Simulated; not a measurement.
# CH4, r2SCAN: a self-consistent calculation at fixed positions

Program: an electronic-structure code (development build), plane waves with its own PAW datasets. The system is an isolated atom, molecule or cluster in a periodic box.

## Input

Lengths are in Å, energies in eV and positions fractional. Keys for the starting density, mixing and convergence are left out.

```yaml
crystal:
  lattice:
    - [13.656993, 0.0, 0.0]
    - [0.0, 13.655594, 0.0]
    - [0.0, 0.0, 13.503487]
  atoms:
    - { symbol: C, position: [0.48935122, 0.490264379, 0.492302968] }
    - { symbol: H, position: [0.436304157, 0.466377069, 0.44126401] }
    - { symbol: H, position: [0.489704672, 0.436348864, 0.55873599] }
    - { symbol: H, position: [0.481657383, 0.563651136, 0.521086635] }
    - { symbol: H, position: [0.563695843, 0.483917213, 0.46148599] }
kpoints:
  mp_grid: { grid: [1, 1, 1], shift: [0.0, 0.0, 0.0] }
magnetization:
  spin_polarized: false
scf:
  occupations: { method: fermi_dirac }
  lower_state_search: "off"
hamiltonian:
  pseudopotentials: { kind: paw }
  xc: r2scan
basis:
  ecutwfc: 500
```

## Result

- Free energy: -316.5573 eV per cell, -63.3115 eV per atom (its zero depends on the PAW datasets)
- Energy extrapolated to zero smearing: -316.5573 eV per cell
- Valence electrons: 8
- k-points at the start of the run: 1
- Spin: not polarised

Electrons near each atom are the smooth valence density's integral over a sphere (radii in Å: C 1.06, H 0.66). The spheres may overlap, only waves up to 11 Å⁻¹ are summed, and the values aren't ionic charges.

| Atom | Electrons |
|---|---|
| C 1 | 4.57 |
| H 2 | 0.92 |
| H 3 | 0.80 |
| H 4 | 0.89 |
| H 5 | 0.86 |

Long-wave Fourier components of the smooth valence density, as its integral over the cell times exp(-iG·r), in electrons:

| h k l | d, Å | Re | Im |
|---|---|---|---|
| 1 0 0 | 13.657 | -7.65 | -0.44 |
| 0 1 0 | 13.656 | -7.63 | -0.54 |
| 0 0 1 | 13.504 | -7.64 | -0.29 |
| 1 1 0 | 9.656 | 7.26 | 0.92 |
| 1 -1 0 | 9.656 | 7.33 | -0.10 |
| 1 0 1 | 9.602 | 7.29 | 0.66 |
| 1 0 -1 | 9.602 | 7.32 | 0.16 |
| 0 1 1 | 9.602 | 7.28 | 0.80 |
| 0 1 -1 | 9.602 | 7.31 | 0.18 |
| 1 1 1 | 7.855 | -6.92 | -1.10 |
| 1 1 -1 | 7.855 | -6.97 | -0.59 |
| 1 -1 1 | 7.855 | -7.00 | -0.20 |
| 1 -1 -1 | 7.855 | -7.01 | 0.36 |
| 2 0 0 | 6.829 | 6.68 | 0.81 |

This state isn't known to be the ground state.
